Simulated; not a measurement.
# Mn2P2Li2, PBE: a self-consistent calculation at fixed positions

Program: an electronic-structure code (development build), plane waves with its own PAW datasets. The cell is strained, with displaced atoms. It was generated, and needn't be a real material.

## Input

Lengths are in Å, energies in eV and positions fractional. Keys for the starting density, mixing and convergence are left out.

```yaml
crystal:
  lattice:
    - [4.16865, 0.153659, -0.100863]
    - [0.153659, 4.230113, -0.017305]
    - [-0.145377, -0.024942, 5.643114]
  atoms:
    - { symbol: Mn, position: [0.005801, 0.994851, 0.017593] }
    - { symbol: Mn, position: [0.450091, 0.497793, 0.008901] }
    - { symbol: P, position: [0.985733, 0.501224, 0.749645] }
    - { symbol: P, position: [0.489114, 0.008537, 0.206683] }
    - { symbol: Li, position: [0.96377, 0.03156, 0.527929] }
    - { symbol: Li, position: [0.510934, 0.470225, 0.485123] }
kpoints:
  mp_grid: { grid: [4, 4, 3], shift: [0.0, 0.0, 0.5] }
magnetization:
  spin_polarized: false
scf:
  occupations: { method: fermi_dirac }
  lower_state_search: "off"
hamiltonian:
  pseudopotentials: { kind: paw }
  xc: pbe
basis:
  ecutwfc: 420
```

## Result

- Free energy: -9719.3552 eV per cell, -1619.8925 eV per atom (its zero depends on the PAW datasets)
- Energy extrapolated to zero smearing: -9719.2196 eV per cell
- Valence electrons: 46
- k-points at the start of the run: 26
- Spin: not polarised

Electrons near each atom are the smooth valence density's integral over a sphere (radii in Å: Mn 1.40, P 1.39, Li 1.40). The spheres may overlap, only waves up to 11 Å⁻¹ are summed, and the values aren't ionic charges.

| Atom | Electrons |
|---|---|
| Mn 1 | 14.47 |
| Mn 2 | 14.46 |
| P 3 | 4.54 |
| P 4 | 4.78 |
| Li 5 | 2.84 |
| Li 6 | 2.82 |

Long-wave Fourier components of the smooth valence density, as its integral over the cell times exp(-iG·r), in electrons:

| h k l | d, Å | Re | Im |
|---|---|---|---|
| 0 0 1 | 5.638 | 22.7 | -1.87 |
| 0 1 0 | 4.221 | -0.03 | -0.77 |
| 1 0 0 | 4.156 | 0.55 | -3.52 |
| 1 0 -1 | 3.428 | 0.59 | -8.93 |
| 0 1 -1 | 3.389 | 0.68 | 5.42 |
| 0 1 1 | 3.370 | 0.54 | -3.51 |
| 1 0 1 | 3.269 | -0.69 | -0.43 |
| 1 1 0 | 3.076 | 20.5 | 3.45 |
| 1 -1 0 | 2.860 | 19.8 | 2.21 |
| 0 0 2 | 2.819 | 20.1 | -4.42 |
| 1 1 -1 | 2.748 | 14.9 | 4.36 |
| 1 1 1 | 2.655 | 15.1 | 1.35 |
| 1 -1 -1 | 2.582 | 14.9 | 3.26 |
| 1 -1 1 | 2.520 | 14.3 | 0.36 |

This state isn't known to be the ground state.
